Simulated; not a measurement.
# Cd2Pb4, r2SCAN: a self-consistent calculation at fixed positions

Program: an electronic-structure code (development build), plane waves with its own PAW datasets. The cell is a known structure type with other elements put in, at an estimated volume. It was generated, and needn't be a real material.

## Input

Lengths are in Å, energies in eV and positions fractional. Keys for the starting density, mixing and convergence are left out.

```yaml
crystal:
  lattice:
    - [-3.504402, 3.504402, 3.061757]
    - [3.504402, -3.504402, 3.061757]
    - [3.504402, 3.504402, -3.061757]
  atoms:
    - { symbol: Cd, position: [0.25, 0.25, 0.0] }
    - { symbol: Cd, position: [0.75, 0.75, 0.0] }
    - { symbol: Pb, position: [0.666, 0.166, 0.832] }
    - { symbol: Pb, position: [0.166, 0.334, 0.5] }
    - { symbol: Pb, position: [0.334, 0.834, 0.168] }
    - { symbol: Pb, position: [0.834, 0.666, 0.5] }
kpoints:
  mp_grid: { grid: [4, 4, 4], shift: [0.5, 0.5, 0.5] }
magnetization:
  spin_polarized: false
scf:
  occupations: { method: methfessel_paxton, width: 0.051 }
  lower_state_search: "off"
hamiltonian:
  pseudopotentials: { kind: paw }
  xc: r2scan
basis:
  ecutwfc: 500
```

## Result

- Free energy: -64218.9109 eV per cell, -10703.1518 eV per atom (its zero depends on the PAW datasets)
- Energy extrapolated to zero smearing: -64218.9110 eV per cell
- Valence electrons: 96
- k-points at the start of the run: 11
- Spin: not polarised

Electrons near each atom are the smooth valence density's integral over a sphere (radii in Å: Cd 1.40, Pb 1.40). The spheres may overlap, only waves up to 11 Å⁻¹ are summed, and the values aren't ionic charges.

| Atom | Electrons |
|---|---|
| Cd 1 | 18.87 |
| Cd 2 | 18.87 |
| Pb 3 | 12.07 |
| Pb 4 | 12.07 |
| Pb 5 | 12.07 |
| Pb 6 | 12.07 |

Long-wave Fourier components of the smooth valence density, as its integral over the cell times exp(-iG·r), in electrons:

| h k l | d, Å | Re | Im |
|---|---|---|---|
| 1 -1 0 | 4.956 | 23.0 | 0.00 |
| 0 0 1 | 4.956 | 23.0 | 0.00 |
| 1 -1 1 | 3.504 | 12.5 | 0.00 |
| 1 -1 -1 | 3.504 | 12.5 | 0.00 |
| 1 1 -1 | 3.062 | 3.26 | 0.00 |
| 0 1 1 | 2.790 | 20.8 | 0.00 |
| 0 1 -2 | 2.790 | -20.8 | 0.00 |
| 1 0 1 | 2.790 | -20.8 | 0.00 |
| 1 0 -2 | 2.790 | 20.8 | 0.00 |
| 1 -2 0 | 2.790 | -20.8 | 0.00 |
| 1 -2 1 | 2.790 | 20.8 | 0.00 |
| 2 -1 0 | 2.790 | 20.8 | 0.00 |
| 2 -1 -1 | 2.790 | -20.8 | 0.00 |
| 0 2 -1 | 2.605 | -30.6 | 0.00 |

This state isn't known to be the ground state.
